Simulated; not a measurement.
# La2O2I2, r2SCAN: a self-consistent calculation at fixed positions

Program: an electronic-structure code (development build), plane waves with its own PAW datasets. The cell is strained, with displaced atoms. It was generated, and needn't be a real material.

## Input

Lengths are in Å, energies in eV and positions fractional. Keys for the starting density, mixing and convergence are left out.

```yaml
crystal:
  lattice:
    - [3.996413, -0.03243, 0.030363]
    - [-0.03243, 4.035555, 0.029877]
    - [0.066865, 0.065797, 8.80028]
  atoms:
    - { symbol: La, position: [0.012977, 0.504626, 0.136127] }
    - { symbol: La, position: [0.520653, 0.002878, 0.869333] }
    - { symbol: O, position: [0.988302, 0.99913, 0.995954] }
    - { symbol: O, position: [0.507886, 0.496431, 0.99104] }
    - { symbol: I, position: [0.011519, 0.516788, 0.658133] }
    - { symbol: I, position: [0.503522, 0.987121, 0.342628] }
kpoints:
  mp_grid: { grid: [5, 5, 2], shift: [0.0, 0.5, 0.5] }
magnetization:
  spin_polarized: false
scf:
  occupations: { method: gaussian, width: 0.097 }
  lower_state_search: "off"
hamiltonian:
  pseudopotentials: { kind: paw }
  xc: r2scan
basis:
  ecutwfc: 500
```

## Result

- Free energy: -28735.2004 eV per cell, -4789.2001 eV per atom (its zero depends on the PAW datasets)
- Energy extrapolated to zero smearing: -28735.2004 eV per cell
- Valence electrons: 68
- k-points at the start of the run: 25
- Spin: not polarised

Electrons near each atom are the smooth valence density's integral over a sphere (radii in Å: La 1.40, O 0.95, I 1.40). The spheres may overlap, only waves up to 11 Å⁻¹ are summed, and the values aren't ionic charges.

| Atom | Electrons |
|---|---|
| La 1 | 8.28 |
| La 2 | 8.41 |
| O 3 | 5.80 |
| O 4 | 5.79 |
| I 5 | 15.21 |
| I 6 | 15.20 |

Long-wave Fourier components of the smooth valence density, as the integral over the cell of the density times exp(-iG·r), in electrons:

| h k l | d, Å | Re | Im |
|---|---|---|---|
| 0 0 1 | 8.799 | 7.05 | 0.36 |
| 0 0 2 | 4.399 | -1.09 | 0.98 |
| 0 1 0 | 4.035 | 0.05 | 2.31 |
| 1 0 0 | 3.996 | -0.02 | 0.31 |
| 0 1 1 | 3.689 | 0.07 | -13.2 |
| 1 0 1 | 3.659 | -0.02 | 12.9 |
| 0 1 -1 | 3.647 | 0.17 | 10.7 |
| 1 0 -1 | 3.617 | -0.18 | -10.6 |
| 0 1 2 | 2.996 | 0.78 | 25.4 |
| 1 0 2 | 2.981 | -2.07 | -25.9 |
| 0 1 -2 | 2.951 | -0.06 | -26.7 |
| 1 0 -2 | 2.935 | 1.40 | 27.0 |
| 0 0 3 | 2.933 | 22.2 | 1.31 |
| 1 -1 0 | 2.863 | -17.8 | 1.27 |

This state isn't known to be the ground state.
